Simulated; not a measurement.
# Si2DyRh3, PBE: a self-consistent calculation at fixed positions

Program: an electronic-structure code (development build), plane waves with its own PAW datasets. The cell matches entry 1524205 of the Crystallography Open Database, at 0.961 times its volume per atom.

## Input

Lengths are in Å, energies in eV and positions fractional. Keys for the starting density, mixing and convergence are left out.

```yaml
crystal:
  lattice:
    - [5.41449826, 0.0, 0.0]
    - [-2.70724913, 4.68909762, 0.0]
    - [0.0, 0.0, 3.4948484]
  atoms:
    - { symbol: Si, position: [0.3333, 0.6667, 0.0] }
    - { symbol: Si, position: [0.6666, 0.3333, 0.0] }
    - { symbol: Dy, position: [0.0, 0.0, 0.0] }
    - { symbol: Rh, position: [0.5, 0.0, 0.5] }
    - { symbol: Rh, position: [0.5, 0.5, 0.5] }
    - { symbol: Rh, position: [0.0, 0.5, 0.5] }
kpoints:
  mp_grid: { grid: [4, 4, 5], shift: [0.0, 0.0, 0.5] }
magnetization:
  spin_polarized: true
scf:
  occupations: { method: fermi_dirac }
hamiltonian:
  pseudopotentials: { kind: paw }
  xc: pbe
basis:
  ecutwfc: 420
```

## Result

- Free energy: -31091.1659 eV per cell, -5181.8610 eV per atom (its zero depends on the PAW datasets)
- Energy extrapolated to zero smearing: -31091.0732 eV per cell
- Valence electrons: 79
- k-points at the start of the run: 42 (the crystal's symmetry wasn't imposed)
- Spin: collinear
- Total spin moment of the cell: about 4.7 μB

Electrons near each atom are the smooth valence density's integral over a sphere (radii in Å: Si 1.40, Dy 1.40, Rh 1.40). The spheres may overlap, only waves up to 11 Å⁻¹ are summed, and the values aren't ionic charges. The spin moments are the program's own, from other spheres that don't overlap.

| Atom | Electrons | Spin moment, μB |
|---|---|---|
| Si 1 | 4.32 | 0.00 |
| Si 2 | 4.32 | 0.00 |
| Dy 3 | 17.82 | 4.68 |
| Rh 4 | 16.82 | -0.01 |
| Rh 5 | 16.82 | -0.01 |
| Rh 6 | 16.82 | -0.01 |

Long-wave Fourier components of the smooth valence density, as its integral over the cell times exp(-iG·r), in electrons:

| h k l | d, Å | Re | Im |
|---|---|---|---|
| 0 1 0 | 4.689 | -0.27 | 0.00 |
| 1 0 0 | 4.689 | -0.27 | 0.00 |
| 1 -1 0 | 4.689 | -0.27 | 0.00 |
| 0 0 1 | 3.495 | -19.0 | 0.00 |
| 0 1 1 | 2.802 | 21.2 | 0.00 |
| 0 1 -1 | 2.802 | 21.2 | 0.00 |
| 1 0 1 | 2.802 | 21.2 | 0.00 |
| 1 0 -1 | 2.802 | 21.2 | 0.00 |
| 1 -1 1 | 2.802 | 21.2 | 0.00 |
| 1 -1 -1 | 2.802 | 21.2 | 0.00 |
| 1 1 0 | 2.707 | 3.26 | 0.00 |
| 1 -2 0 | 2.707 | 3.26 | 0.00 |
| 2 -1 0 | 2.707 | 3.26 | 0.00 |
| 0 2 0 | 2.345 | 34.7 | 0.00 |

This state isn't known to be the ground state. An open f shell has many self-consistent states, and a run often ends in a higher one.
